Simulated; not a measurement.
# I3NSc6, BLYP: a self-consistent calculation at fixed positions

Program: an electronic-structure code (development build), plane waves with its own PAW datasets. The cell is a known structure type with other elements put in, at an estimated volume. It was generated, and needn't be a real material.

## Input

Lengths are in Å, energies in eV and positions fractional. Keys for the starting density, mixing and convergence are left out.

```yaml
crystal:
  lattice:
    - [0.0, 5.116154, 5.116154]
    - [5.116154, 0.0, 5.116154]
    - [5.116154, 5.116154, 0.0]
  atoms:
    - { symbol: I, position: [0.0, 0.0, 0.0] }
    - { symbol: I, position: [0.25, 0.25, 0.25] }
    - { symbol: I, position: [0.75, 0.75, 0.75] }
    - { symbol: "N", position: [0.5, 0.5, 0.5] }
    - { symbol: Sc, position: [0.6779, 0.3221, 0.6779] }
    - { symbol: Sc, position: [0.6779, 0.3221, 0.3221] }
    - { symbol: Sc, position: [0.3221, 0.6779, 0.3221] }
    - { symbol: Sc, position: [0.3221, 0.6779, 0.6779] }
    - { symbol: Sc, position: [0.6779, 0.6779, 0.3221] }
    - { symbol: Sc, position: [0.3221, 0.3221, 0.6779] }
kpoints:
  mp_grid: { grid: [3, 3, 3], shift: [0.0, 0.0, 0.0] }
magnetization:
  spin_polarized: false
scf:
  occupations: { method: fermi_dirac, width: 0.1391 }
  lower_state_search: "off"
hamiltonian:
  pseudopotentials: { kind: paw }
  xc: blyp
basis:
  ecutwfc: 420
```

## Result

- Free energy: -35823.6624 eV per cell, -3582.3662 eV per atom (its zero depends on the PAW datasets)
- Energy extrapolated to zero smearing: -35823.3421 eV per cell
- Valence electrons: 122
- k-points at the start of the run: 4
- Spin: not polarised

Electrons near each atom are the smooth valence density's integral over a sphere (radii in Å: I 1.40, N 1.02, Sc 1.40). The spheres may overlap, only waves up to 11 Å⁻¹ are summed, and the values aren't ionic charges.

| Atom | Electrons |
|---|---|
| I 1 | 15.17 |
| I 2 | 15.05 |
| I 3 | 15.05 |
| N 4 | 5.96 |
| Sc 5 | 10.47 |
| Sc 6 | 10.47 |
| Sc 7 | 10.47 |
| Sc 8 | 10.47 |
| Sc 9 | 10.47 |
| Sc 10 | 10.47 |

Long-wave Fourier components of the smooth valence density, as its integral over the cell times exp(-iG·r), in electrons:

| h k l | d, Å | Re | Im |
|---|---|---|---|
| 0 0 1 | 5.908 | -14.7 | 0.00 |
| 0 1 0 | 5.908 | -14.7 | 0.00 |
| 1 0 0 | 5.908 | -14.7 | 0.00 |
| 1 1 1 | 5.908 | -14.7 | 0.00 |
| 0 1 1 | 5.116 | 15.1 | 0.00 |
| 1 0 1 | 5.116 | 15.1 | 0.00 |
| 1 1 0 | 5.116 | 15.1 | 0.00 |
| 1 2 1 | 3.618 | 36.0 | 0.00 |
| 2 1 1 | 3.618 | 36.0 | 0.00 |
| 0 1 -1 | 3.618 | 36.0 | 0.00 |
| 1 0 -1 | 3.618 | 36.0 | 0.00 |
| 1 1 2 | 3.618 | 36.0 | 0.00 |
| 1 -1 0 | 3.618 | 36.0 | 0.00 |
| 0 1 2 | 3.085 | 8.07 | 0.00 |

This state isn't known to be the ground state.
